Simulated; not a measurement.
# O4Zr2, r2SCAN: a self-consistent calculation at fixed positions

Program: an electronic-structure code (development build), plane waves with its own PAW datasets. The cell is strained, with displaced atoms. It was generated, and needn't be a real material.

## Input

Lengths are in Å, energies in eV and positions fractional. Keys for the starting density, mixing and convergence are left out.

```yaml
crystal:
  lattice:
    - [3.63262761, -0.00061672, 0.00052017]
    - [-0.00061672, 3.63251291, 0.00092186]
    - [0.00075047, 0.00133001, 5.24190528]
  atoms:
    - { symbol: O, position: [0.01802671, 0.49602241, 0.05700913] }
    - { symbol: O, position: [0.01312294, 0.48402014, 0.54681825] }
    - { symbol: O, position: [0.50465484, 0.00261454, 0.44717185] }
    - { symbol: O, position: [0.50487701, 0.97712428, 0.95787292] }
    - { symbol: Zr, position: [0.99264914, 0.0033456, 0.00503388] }
    - { symbol: Zr, position: [0.51501999, 0.50386566, 0.48748489] }
kpoints:
  mp_grid: { grid: [5, 5, 4], shift: [0.0, 0.0, 0.5] }
magnetization:
  spin_polarized: false
scf:
  occupations: { method: fermi_dirac }
  lower_state_search: "off"
hamiltonian:
  pseudopotentials: { kind: paw }
  xc: r2scan
basis:
  ecutwfc: 500
```

## Result

- Free energy: -10667.8480 eV per cell, -1777.9747 eV per atom (its zero depends on the PAW datasets)
- Energy extrapolated to zero smearing: -10667.8480 eV per cell
- Valence electrons: 48
- k-points at the start of the run: 50
- Spin: not polarised

Electrons near each atom are the smooth valence density's integral over a sphere (radii in Å: O 0.95, Zr 1.40). The spheres may overlap, only waves up to 11 Å⁻¹ are summed, and the values aren't ionic charges.

| Atom | Electrons |
|---|---|
| O 1 | 6.01 |
| O 2 | 6.00 |
| O 3 | 6.02 |
| O 4 | 6.01 |
| Zr 5 | 11.68 |
| Zr 6 | 11.66 |

Long-wave Fourier components of the smooth valence density, as its integral over the cell times exp(-iG·r), in electrons:

| h k l | d, Å | Re | Im |
|---|---|---|---|
| 0 0 1 | 5.242 | 0.02 | -1.70 |
| 1 0 0 | 3.633 | -0.02 | 0.31 |
| 0 1 0 | 3.632 | -0.02 | 0.03 |
| 0 1 1 | 2.986 | 11.7 | 1.02 |
| 1 0 1 | 2.986 | 11.5 | -0.09 |
| 1 0 -1 | 2.985 | 11.5 | -0.69 |
| 0 1 -1 | 2.985 | 11.9 | 0.51 |
| 0 0 2 | 2.621 | 24.0 | 0.11 |
| 1 -1 0 | 2.569 | -6.64 | 2.08 |
| 1 1 0 | 2.568 | -6.78 | -0.44 |
| 1 -1 -1 | 2.307 | 0.23 | 0.97 |
| 1 1 1 | 2.307 | 0.32 | 0.40 |
| 1 -1 1 | 2.307 | -0.13 | 1.00 |
| 1 1 -1 | 2.306 | -0.18 | 0.41 |

This state isn't known to be the ground state.
